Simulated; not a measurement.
# Yb2Zn4, PBE: a self-consistent calculation at fixed positions

Program: an electronic-structure code (development build), plane waves with its own PAW datasets. The cell matches entry 2310443 of the Crystallography Open Database, at 1.044 times its volume per atom.

## Input

Lengths are in Å, energies in eV and positions fractional. Keys for the starting density, mixing and convergence are left out.

```yaml
crystal:
  lattice:
    - [-2.319186, 3.714856, 3.8386]
    - [4.638371, 0.0, 0.0]
    - [2.319186, 3.714856, -3.8386]
  atoms:
    - { symbol: Yb, position: [0.8003, 0.5503, 0.6997] }
    - { symbol: Yb, position: [0.1997, 0.4497, 0.3003] }
    - { symbol: Zn, position: [0.2228, 0.1641, 0.8946] }
    - { symbol: Zn, position: [0.6054, 0.1641, 0.2772] }
    - { symbol: Zn, position: [0.7772, 0.8359, 0.1054] }
    - { symbol: Zn, position: [0.3946, 0.8359, 0.7228] }
kpoints:
  mp_grid: { grid: [4, 5, 4], shift: [0.5, 0.5, 0.5] }
magnetization:
  spin_polarized: false
scf:
  occupations: { method: fermi_dirac }
  lower_state_search: "off"
hamiltonian:
  pseudopotentials: { kind: paw }
  xc: pbe
basis:
  ecutwfc: 420
```

## Result

- Free energy: -40868.2010 eV per cell, -6811.3668 eV per atom (its zero depends on the PAW datasets)
- Energy extrapolated to zero smearing: -40868.0772 eV per cell
- Valence electrons: 96
- k-points at the start of the run: 26
- Spin: not polarised

Electrons near each atom are the smooth valence density's integral over a sphere (radii in Å: Yb 1.40, Zn 1.40). The spheres may overlap, only waves up to 11 Å⁻¹ are summed, and the values aren't ionic charges.

| Atom | Electrons |
|---|---|
| Yb 1 | 21.95 |
| Yb 2 | 21.95 |
| Zn 3 | 11.20 |
| Zn 4 | 11.20 |
| Zn 5 | 11.20 |
| Zn 6 | 11.20 |

Long-wave Fourier components of the smooth valence density, as its integral over the cell times exp(-iG·r), in electrons:

| h k l | d, Å | Re | Im |
|---|---|---|---|
| 0 0 1 | 5.339 | 0.19 | 0.00 |
| 1 0 0 | 5.339 | -0.19 | 0.00 |
| 0 1 0 | 3.970 | -16.0 | 0.00 |
| 1 -1 -1 | 3.970 | -16.0 | 0.00 |
| 1 0 -1 | 3.839 | 12.1 | 0.00 |
| 1 0 1 | 3.715 | -8.78 | 0.00 |
| 0 1 -1 | 2.748 | 28.5 | 0.00 |
| 1 1 0 | 2.748 | -28.5 | 0.00 |
| 1 -1 -2 | 2.748 | 28.5 | 0.00 |
| 2 -1 -1 | 2.748 | -28.5 | 0.00 |
| 0 1 2 | 2.712 | 41.4 | 0.00 |
| 1 1 1 | 2.712 | 41.4 | 0.00 |
| 1 -1 1 | 2.712 | 41.4 | 0.00 |
| 2 -1 0 | 2.712 | 41.4 | 0.00 |

This state isn't known to be the ground state.
